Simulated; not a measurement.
# Ag4Cs4C4, PBE: a self-consistent calculation at fixed positions

Program: an electronic-structure code (development build), plane waves with its own PAW datasets. The cell is a known structure type with other elements put in, at an estimated volume. It was generated, and needn't be a real material.

## Input

Lengths are in Å, energies in eV and positions fractional. Keys for the starting density, mixing and convergence are left out.

```yaml
crystal:
  lattice:
    - [0.0, 0.0, 6.249654]
    - [5.191163, -5.191163, 3.124827]
    - [5.191163, 5.191163, -3.124827]
  atoms:
    - { symbol: Ag, position: [0.397, 0.206, 0.5] }
    - { symbol: Ag, position: [0.397, 0.5, 0.794] }
    - { symbol: Ag, position: [0.103, 0.794, 0.5] }
    - { symbol: Ag, position: [0.103, 0.5, 0.206] }
    - { symbol: Cs, position: [0.749, 0.188, 0.186] }
    - { symbol: Cs, position: [0.063, 0.186, 0.812] }
    - { symbol: Cs, position: [0.751, 0.812, 0.814] }
    - { symbol: Cs, position: [0.437, 0.814, 0.188] }
    - { symbol: C, position: [0.248, 0.193, 0.189] }
    - { symbol: C, position: [0.559, 0.189, 0.807] }
    - { symbol: C, position: [0.252, 0.807, 0.811] }
    - { symbol: C, position: [0.941, 0.811, 0.193] }
kpoints:
  mp_grid: { grid: [4, 3, 3], shift: [0.0, 0.5, 0.5] }
magnetization:
  spin_polarized: false
scf:
  occupations: { method: methfessel_paxton, width: 0.0178 }
  lower_state_search: "off"
hamiltonian:
  pseudopotentials: { kind: paw }
  xc: pbe
basis:
  ecutwfc: 420
```

## Result

- Free energy: -54030.3315 eV per cell, -4502.5276 eV per atom (its zero depends on the PAW datasets)
- Energy extrapolated to zero smearing: -54030.3312 eV per cell
- Valence electrons: 128
- k-points at the start of the run: 19
- Spin: not polarised

Electrons near each atom are the smooth valence density's integral over a sphere (radii in Å: Ag 1.40, Cs 1.40, C 1.06). The spheres may overlap, only waves up to 11 Å⁻¹ are summed, and the values aren't ionic charges.

| Atom | Electrons |
|---|---|
| Ag 1 | 18.03 |
| Ag 2 | 18.03 |
| Ag 3 | 18.03 |
| Ag 4 | 18.03 |
| Cs 5 | 6.73 |
| Cs 6 | 6.73 |
| Cs 7 | 6.73 |
| Cs 8 | 6.73 |
| C 9 | 3.32 |
| C 10 | 3.32 |
| C 11 | 3.32 |
| C 12 | 3.32 |

Long-wave Fourier components of the smooth valence density, as its integral over the cell times exp(-iG·r), in electrons:

| h k l | d, Å | Re | Im |
|---|---|---|---|
| 0 0 1 | 7.341 | -8.91 | 0.00 |
| 0 1 0 | 7.341 | -8.91 | 0.00 |
| 1 0 0 | 5.354 | 0.00 | -36.8 |
| 1 0 -1 | 5.354 | 0.00 | 36.8 |
| 1 1 0 | 5.354 | 0.00 | 36.8 |
| 1 1 -1 | 5.354 | 0.00 | -36.8 |
| 0 1 1 | 5.191 | -12.6 | 0.00 |
| 0 1 -1 | 5.191 | -12.6 | 0.00 |
| 1 0 1 | 3.727 | 0.00 | -6.37 |
| 1 0 -2 | 3.727 | 0.00 | 6.29 |
| 1 1 1 | 3.727 | 0.00 | 6.29 |
| 1 1 -2 | 3.727 | 0.00 | -6.37 |
| 1 2 0 | 3.727 | 0.00 | 6.37 |
| 1 2 -1 | 3.727 | 0.00 | -6.29 |

This state isn't known to be the ground state.
